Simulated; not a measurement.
# NaAgO3, ωPBEh: a self-consistent calculation at fixed positions

Program: an electronic-structure code (development build), plane waves with its own PAW datasets. The cell is a known structure type with other elements put in, then strained and with its atoms displaced. It was generated, and needn't be a real material.

## Input

Lengths are in Å, energies in eV and positions fractional. Keys for the starting density, mixing and convergence are left out.

```yaml
crystal:
  lattice:
    - [3.939517, 0.015434, 0.009367]
    - [0.015434, 3.968442, -0.001901]
    - [0.009367, -0.001901, 3.93949]
  atoms:
    - { symbol: Na, position: [0.972936, 0.009725, 0.040678] }
    - { symbol: Ag, position: [0.546252, 0.518521, 0.489775] }
    - { symbol: O, position: [0.480079, 0.517037, 0.95022] }
    - { symbol: O, position: [0.988268, 0.547578, 0.482055] }
    - { symbol: O, position: [0.525061, 0.962941, 0.484272] }
kpoints:
  mp_grid: { grid: [3, 3, 3], shift: [0, 0, 0] }
magnetization:
  spin_polarized: false
scf:
  occupations: { method: gaussian, width: 0.0218 }
hamiltonian:
  pseudopotentials: { kind: paw }
  xc: wpbeh
basis:
  ecutwfc: 420
```

## Result

The hybrid ran on the mesh above. Its free energy and density were then corrected to a 5×5×5 mesh, by adding the change that a PBE run showed between the two meshes.

- Free energy: -10770.2983 eV per cell, -2154.0597 eV per atom (its zero depends on the PAW datasets)
- Valence electrons: 46
- k-points at the start of the run: 14
- Spin: not polarised

Electrons near each atom are the smooth valence density's integral over a sphere (radii in Å: Na 1.40, Ag 1.40, O 0.95). The spheres may overlap, only waves up to 11 Å⁻¹ are summed, and the values aren't ionic charges.

| Atom | Electrons |
|---|---|
| Na 1 | 8.22 |
| Ag 2 | 19.31 |
| O 3 | 5.61 |
| O 4 | 5.70 |
| O 5 | 5.68 |

Long-wave Fourier components of the smooth valence density, as its integral over the cell times exp(-iG·r), in electrons:

| h k l | d, Å | Re | Im |
|---|---|---|---|
| 0 1 0 | 3.968 | -11.9 | 4.50 |
| 0 0 1 | 3.939 | -12.5 | -2.27 |
| 1 0 0 | 3.939 | -11.5 | 5.90 |
| 1 1 0 | 2.807 | 13.0 | -3.23 |
| 0 1 -1 | 2.797 | 13.5 | -1.36 |
| 0 1 1 | 2.794 | 13.8 | -5.68 |
| 1 0 1 | 2.792 | 14.0 | -6.06 |
| 1 -1 0 | 2.785 | 13.9 | 0.46 |
| 1 0 -1 | 2.779 | 12.3 | -1.50 |
| 1 1 1 | 2.289 | 6.82 | 3.85 |
| 1 1 -1 | 2.283 | 7.02 | 4.27 |
| 1 -1 1 | 2.278 | 5.62 | 3.39 |
| 1 -1 -1 | 2.270 | 5.67 | 4.00 |
| 0 2 0 | 1.984 | 21.2 | -3.36 |

This state isn't known to be the ground state.
